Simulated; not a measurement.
# H2Cr, a composed functional: a self-consistent calculation at fixed positions

Program: an electronic-structure code (development build), plane waves with its own PAW datasets. The cell is strained, with displaced atoms. It was generated, and needn't be a real material.

## Input

Lengths are in Å, energies in eV and positions fractional. Keys for the starting density, mixing and convergence are left out.

```yaml
crystal:
  lattice:
    - [0.004484, 1.979457, 1.959025]
    - [1.929399, 0.026677, 1.936832]
    - [1.929918, 1.957783, 0.026158]
  atoms:
    - { symbol: H, position: [0.303599, 0.200996, 0.293297] }
    - { symbol: H, position: [0.735634, 0.750015, 0.80706] }
    - { symbol: Cr, position: [0.966231, 0.032452, 0.006029] }
kpoints:
  mp_grid: { grid: [5, 5, 5], shift: [0, 0, 0] }
magnetization:
  spin_polarized: false
scf:
  occupations: { method: cold, width: 0.033 }
hamiltonian:
  pseudopotentials: { kind: paw }
  xc:
    exchange: pbe
    correlation: pbe
    exx: { coeff: 0.236, omega: 0.285 }
basis:
  ecutwfc: 420
```

## Result

The hybrid ran on the mesh above. Its free energy and density were then corrected to a 8×8×8 mesh, by adding the change that a PBE run showed between the two meshes.

- Free energy: -3406.8110 eV per cell, -1135.6037 eV per atom (its zero depends on the PAW datasets)
- Valence electrons: 16
- k-points at the start of the run: 63
- Spin: not polarised

Electrons near each atom are the smooth valence density's integral over a sphere (radii in Å: H 0.66, Cr 1.40). The spheres may overlap, only waves up to 11 Å⁻¹ are summed, and the values aren't ionic charges.

| Atom | Electrons |
|---|---|
| H 1 | 0.89 |
| H 2 | 0.87 |
| Cr 3 | 14.69 |

Long-wave Fourier components of the smooth valence density, as the integral over the cell of the density times exp(-iG·r), in electrons:

| h k l | d, Å | Re | Im |
|---|---|---|---|
| 1 1 1 | 2.261 | 7.48 | -0.21 |
| 1 0 0 | 2.254 | 7.03 | 1.61 |
| 0 0 1 | 2.221 | 7.35 | -0.28 |
| 0 1 0 | 2.220 | 7.32 | -1.48 |
| 1 0 1 | 1.955 | 5.56 | 1.51 |
| 1 1 0 | 1.934 | 5.47 | 0.03 |
| 0 1 1 | 1.927 | 5.29 | -1.38 |
| 2 1 1 | 1.392 | 4.26 | 0.49 |
| 1 1 2 | 1.374 | 4.17 | -0.54 |
| 1 -1 0 | 1.371 | 3.87 | 1.37 |
| 1 2 1 | 1.367 | 4.11 | -0.92 |
| 1 0 -1 | 1.364 | 4.05 | 1.00 |
| 0 1 -1 | 1.358 | 4.07 | -0.39 |
| 2 1 2 | 1.185 | 2.67 | 0.42 |

This state isn't known to be the ground state. Spin polarisation was switched off, and a magnetic state may lie much lower.
